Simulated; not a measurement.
# Pr2As2, PBE +U: a self-consistent calculation at fixed positions

Program: an electronic-structure code (development build), plane waves with its own PAW datasets. The cell is a known structure type with other elements put in, at an estimated volume. It was generated, and needn't be a real material.

## Input

Lengths are in Å, energies in eV and positions fractional. Keys for the starting density, mixing and convergence are left out.

```yaml
crystal:
  lattice:
    - [6.04187636, 3.02093818, 3.02093818]
    - [3.02093818, 6.04187636, 3.02093818]
    - [3.02093818, 3.02093818, 6.04187636]
  symmetry: { detect: false, time_reversal: true }
  atoms:
    - { symbol: Pr, position: [0.0, 0.0, 0.0], spin: 2.0 }
    - { symbol: Pr, position: [0.5, 0.5, 0.5], spin: -2.0 }
    - { symbol: As, position: [0.25, 0.25, 0.25] }
    - { symbol: As, position: [0.75, 0.75, 0.75] }
kpoints:
  mp_grid: { grid: [5, 5, 5], shift: [0.0, 0.0, 0.0] }
magnetization:
  spin_polarized: true
scf:
  occupations: { method: gaussian, width: 0.0876 }
hamiltonian:
  pseudopotentials: { kind: paw }
  xc: pbe
  hubbard:
    projectors: all-electron-ortho-atomic
    sites: [{ species: Pr, l: f, u_eff: 7.3 }]
basis:
  ecutwfc: 420
```

## Result

- Free energy: -23585.9600 eV per cell, -5896.4900 eV per atom (its zero depends on the PAW datasets)
- Energy extrapolated to zero smearing: -23585.9588 eV per cell
- Valence electrons: 56
- k-points at the start of the run: 63
- Spin: collinear
- Total spin moment of the cell: about 0.0 μB

Electrons near each atom are the smooth valence density's integral over a sphere (radii in Å: Pr 1.40, As 1.40). The spheres may overlap, only waves up to 11 Å⁻¹ are summed, and the values aren't ionic charges. The spin moments are the program's own, from other spheres that don't overlap.

| Atom | Electrons | Spin moment, μB |
|---|---|---|
| Pr 1 | 10.34 | 2.00 |
| Pr 2 | 10.34 | -2.00 |
| As 3 | 14.20 | 0.00 |
| As 4 | 14.20 | 0.00 |

Long-wave Fourier components of the smooth valence density, as its integral over the cell times exp(-iG·r), in electrons:

| h k l | d, Å | Re | Im |
|---|---|---|---|
| 2 2 2 | 3.488 | -8.79 | 0.00 |
| 0 1 1 | 3.488 | -8.77 | 0.00 |
| 1 0 1 | 3.488 | -8.79 | 0.00 |
| 1 1 0 | 3.488 | -8.77 | 0.00 |
| 1 1 2 | 3.021 | 31.5 | 0.00 |
| 1 2 1 | 3.021 | 31.5 | 0.00 |
| 2 1 1 | 3.021 | 31.5 | 0.00 |
| 2 2 1 | 2.772 | -0.02 | 0.00 |
| 1 2 2 | 2.772 | 0.02 | 0.00 |
| 1 -1 0 | 2.136 | 21.0 | 0.00 |
| 2 3 3 | 2.136 | 21.0 | 0.00 |
| 0 1 -1 | 2.136 | 21.0 | 0.00 |
| 1 0 -1 | 2.136 | 21.0 | 0.00 |
| 3 2 3 | 2.136 | 21.0 | 0.00 |

This state isn't known to be the ground state. An open f shell has many self-consistent states, and a run often ends in a higher one.
